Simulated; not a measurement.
# O6W2, r2SCAN +U: a self-consistent calculation at fixed positions

Program: an electronic-structure code (development build), plane waves with its own PAW datasets. The cell is strained, with displaced atoms. It was generated, and needn't be a real material.

## Input

Lengths are in Å, energies in eV and positions fractional. Keys for the starting density, mixing and convergence are left out.

```yaml
crystal:
  lattice:
    - [5.61127489, 0.02265326, 0.06211303]
    - [0.02265326, 5.5640092, 0.00075676]
    - [0.04185198, 0.00050991, 3.72560173]
  atoms:
    - { symbol: O, position: [0.24229089, 0.2532229, 0.47264651] }
    - { symbol: O, position: [0.75836235, 0.75096818, 0.50892987] }
    - { symbol: W, position: [0.24524001, 0.24693199, 0.91394289] }
    - { symbol: W, position: [0.75765965, 0.75181647, 0.06864855] }
    - { symbol: O, position: [0.99967456, 0.98684557, 0.99629411] }
    - { symbol: O, position: [0.49304624, 0.99319786, 0.00672143] }
    - { symbol: O, position: [0.50047822, 0.49971395, 0.9899571] }
    - { symbol: O, position: [0.00890852, 0.49025749, 0.99970297] }
kpoints:
  mp_grid: { grid: [3, 3, 5], shift: [0.0, 0.5, 0.0] }
magnetization:
  spin_polarized: true
scf:
  occupations: { method: fermi_dirac }
hamiltonian:
  pseudopotentials: { kind: paw }
  xc: r2scan
  hubbard:
    projectors: all-electron-ortho-atomic
    sites: [{ species: W, l: d, u_eff: 1.92 }, { species: O, l: p, u_eff: 0.0 }]
    v: [{ species: [W, O], l: [d, p], v: 1.02, r_cut: 1.969 }]
basis:
  ecutwfc: 500
```

## Result

- Free energy: -24204.6430 eV per cell, -3025.5804 eV per atom (its zero depends on the PAW datasets)
- Energy extrapolated to zero smearing: -24204.6428 eV per cell
- Valence electrons: 64
- k-points at the start of the run: 23
- Spin: collinear, with every site's spin moment under 0.01 μB

Electrons near each atom are the smooth valence density's integral over a sphere (radii in Å: O 0.95, W 1.40). The spheres may overlap, only waves up to 11 Å⁻¹ are summed, and the values aren't ionic charges.

| Atom | Electrons |
|---|---|
| O 1 | 5.99 |
| O 2 | 6.00 |
| W 3 | 13.49 |
| W 4 | 13.49 |
| O 5 | 5.76 |
| O 6 | 5.72 |
| O 7 | 5.69 |
| O 8 | 5.75 |

Long-wave Fourier components of the smooth valence density, as the integral over the cell of the density times exp(-iG·r), in electrons:

| h k l | d, Å | Re | Im |
|---|---|---|---|
| 1 0 0 | 5.610 | 1.32 | -0.55 |
| 0 1 0 | 5.564 | 0.22 | 0.35 |
| 1 1 0 | 3.967 | -28.0 | 0.24 |
| 1 -1 0 | 3.935 | 27.9 | 0.08 |
| 0 0 1 | 3.725 | 25.4 | 0.48 |
| 1 0 1 | 3.136 | 5.95 | -0.15 |
| 0 1 1 | 3.095 | 6.12 | 0.25 |
| 0 1 -1 | 3.095 | -5.62 | 0.94 |
| 1 0 -1 | 3.072 | -5.78 | -0.07 |
| 2 0 0 | 2.805 | -4.37 | 0.16 |
| 0 2 0 | 2.782 | -4.47 | 1.80 |
| 1 1 1 | 2.737 | -2.54 | 0.34 |
| 1 -1 1 | 2.726 | 2.72 | 0.57 |
| 1 1 -1 | 2.694 | -2.99 | -0.44 |

This state isn't known to be the ground state.
